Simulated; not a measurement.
# N4Zn2S8, a composed functional: a self-consistent calculation at fixed positions

Program: an electronic-structure code (development build), plane waves with its own PAW datasets. The cell is a known structure type with other elements put in, at an estimated volume. It was generated, and needn't be a real material.

## Input

Lengths are in Å, energies in eV and positions fractional. Keys for the starting density, mixing and convergence are left out.

```yaml
crystal:
  lattice:
    - [0.0, 4.901929, 4.901929]
    - [4.901929, 0.0, 4.901929]
    - [4.901929, 4.901929, 0.0]
  atoms:
    - { symbol: "N", position: [0.0, 0.0, 0.0] }
    - { symbol: "N", position: [0.5, 0.0, 0.0] }
    - { symbol: "N", position: [0.0, 0.0, 0.5] }
    - { symbol: "N", position: [0.0, 0.5, 0.0] }
    - { symbol: Zn, position: [0.375, 0.375, 0.375] }
    - { symbol: Zn, position: [0.625, 0.625, 0.625] }
    - { symbol: S, position: [0.235, 0.235, 0.235] }
    - { symbol: S, position: [0.205, 0.765, 0.765] }
    - { symbol: S, position: [0.235, 0.235, 0.795] }
    - { symbol: S, position: [0.765, 0.205, 0.765] }
    - { symbol: S, position: [0.795, 0.235, 0.235] }
    - { symbol: S, position: [0.765, 0.765, 0.765] }
    - { symbol: S, position: [0.235, 0.795, 0.235] }
    - { symbol: S, position: [0.765, 0.765, 0.205] }
kpoints:
  mp_grid: { grid: [3, 3, 3], shift: [0.0, 0.0, 0.0] }
magnetization:
  spin_polarized: false
scf:
  occupations: { method: fermi_dirac }
  lower_state_search: "off"
hamiltonian:
  pseudopotentials: { kind: paw }
  xc: { exchange: { rpbe: 0.61, rpw86: 0.39 }, correlation: pbe }
basis:
  ecutwfc: 420
```

## Result

- Free energy: -15473.9265 eV per cell, -1105.2805 eV per atom (its zero depends on the PAW datasets)
- Energy extrapolated to zero smearing: -15473.8676 eV per cell
- Valence electrons: 92
- k-points at the start of the run: 4
- Spin: not polarised

Electrons near each atom are the smooth valence density's integral over a sphere (radii in Å: N 1.02, Zn 1.40, S 1.32). The spheres may overlap, only waves up to 11 Å⁻¹ are summed, and the values aren't ionic charges.

| Atom | Electrons |
|---|---|
| N 1 | 4.29 |
| N 2 | 4.29 |
| N 3 | 4.29 |
| N 4 | 4.29 |
| Zn 5 | 11.31 |
| Zn 6 | 11.31 |
| S 7 | 5.09 |
| S 8 | 5.09 |
| S 9 | 5.09 |
| S 10 | 5.09 |
| S 11 | 5.09 |
| S 12 | 5.09 |
| S 13 | 5.09 |
| S 14 | 5.09 |

Long-wave Fourier components of the smooth valence density, as its integral over the cell times exp(-iG·r), in electrons:

| h k l | d, Å | Re | Im |
|---|---|---|---|
| 0 1 0 | 5.660 | -0.94 | 0.00 |
| 1 0 0 | 5.660 | -0.94 | 0.00 |
| 1 1 1 | 5.660 | 0.94 | 0.00 |
| 0 0 1 | 5.660 | -0.94 | 0.00 |
| 1 -1 0 | 3.466 | 18.8 | 0.00 |
| 1 2 1 | 3.466 | -18.8 | 0.00 |
| 2 1 1 | 3.466 | -18.8 | 0.00 |
| 0 1 -1 | 3.466 | 18.8 | 0.00 |
| 1 0 -1 | 3.466 | 18.8 | 0.00 |
| 1 1 2 | 3.466 | -18.8 | 0.00 |
| 0 2 1 | 2.956 | 17.2 | 0.00 |
| 1 2 0 | 2.956 | 17.2 | 0.00 |
| 1 2 2 | 2.956 | 17.2 | 0.00 |
| 1 -1 1 | 2.956 | -17.2 | 0.00 |

This state isn't known to be the ground state.
